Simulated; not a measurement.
# H2Ni2As2, a composed functional: a self-consistent calculation at fixed positions

Program: an electronic-structure code (development build), plane waves with its own PAW datasets. The cell is a known structure type with other elements put in, at an estimated volume. It was generated, and needn't be a real material.

## Input

Lengths are in Å, energies in eV and positions fractional. Keys for the starting density, mixing and convergence are left out.

```yaml
crystal:
  lattice:
    - [3.52524669, 0.0, 0.0]
    - [1.76262284, -5.39885201, 0.0]
    - [0.0, 0.0, -4.25395809]
  atoms:
    - { symbol: H, position: [0.2152, 0.5696, 0.75] }
    - { symbol: H, position: [0.7848, 0.4304, 0.25] }
    - { symbol: Ni, position: [0.571, 0.858, 0.75], spin: 2.0 }
    - { symbol: Ni, position: [0.429, 0.142, 0.25], spin: 2.0 }
    - { symbol: As, position: [0.86, 0.28, 0.75] }
    - { symbol: As, position: [0.14, 0.72, 0.25] }
kpoints:
  mp_grid: { grid: [3, 2, 3], shift: [0, 0, 0] }
magnetization:
  spin_polarized: true
scf:
  occupations: { method: fermi_dirac }
hamiltonian:
  pseudopotentials: { kind: paw }
  xc:
    exchange: pbe
    correlation: pbe
    exx: { coeff: 0.149, omega: 0.314 }
basis:
  ecutwfc: 420
```

## Result

The hybrid ran on the mesh above. Its free energy and density were then corrected to a 5×4×4 mesh, by adding the change that a PBE run showed between the two meshes.

- Free energy: -21418.2886 eV per cell, -3569.7148 eV per atom (its zero depends on the PAW datasets)
- Valence electrons: 68
- k-points at the start of the run: 8
- Spin: collinear, with every site's spin moment under 0.01 μB

Electrons near each atom are the smooth valence density's integral over a sphere (radii in Å: H 0.66, Ni 1.38, As 1.40). The spheres may overlap, only waves up to 11 Å⁻¹ are summed, and the values aren't ionic charges.

| Atom | Electrons |
|---|---|
| H 1 | 0.51 |
| H 2 | 0.51 |
| Ni 3 | 17.25 |
| Ni 4 | 17.25 |
| As 5 | 13.60 |
| As 6 | 13.60 |

Long-wave Fourier components of the smooth valence density, as its integral over the cell times exp(-iG·r), in electrons:

| h k l | d, Å | Re | Im |
|---|---|---|---|
| 0 1 0 | 5.399 | 14.2 | 0.00 |
| 1 0 0 | 3.351 | -12.0 | 0.00 |
| 1 1 0 | 3.351 | -12.0 | 0.00 |
| 0 1 1 | 3.341 | -1.90 | 0.00 |
| 0 1 -1 | 3.341 | 1.90 | 0.00 |
| 0 2 0 | 2.699 | -21.9 | 0.00 |
| 1 0 1 | 2.632 | -23.9 | 0.00 |
| 1 0 -1 | 2.632 | 23.9 | 0.00 |
| 1 1 1 | 2.632 | 23.9 | 0.00 |
| 1 1 -1 | 2.632 | -23.9 | 0.00 |
| 1 2 0 | 2.518 | -21.7 | 0.00 |
| 1 -1 0 | 2.518 | -21.7 | 0.00 |
| 0 2 1 | 2.279 | -28.0 | 0.00 |
| 0 2 -1 | 2.279 | 28.0 | 0.00 |

This state isn't known to be the ground state.
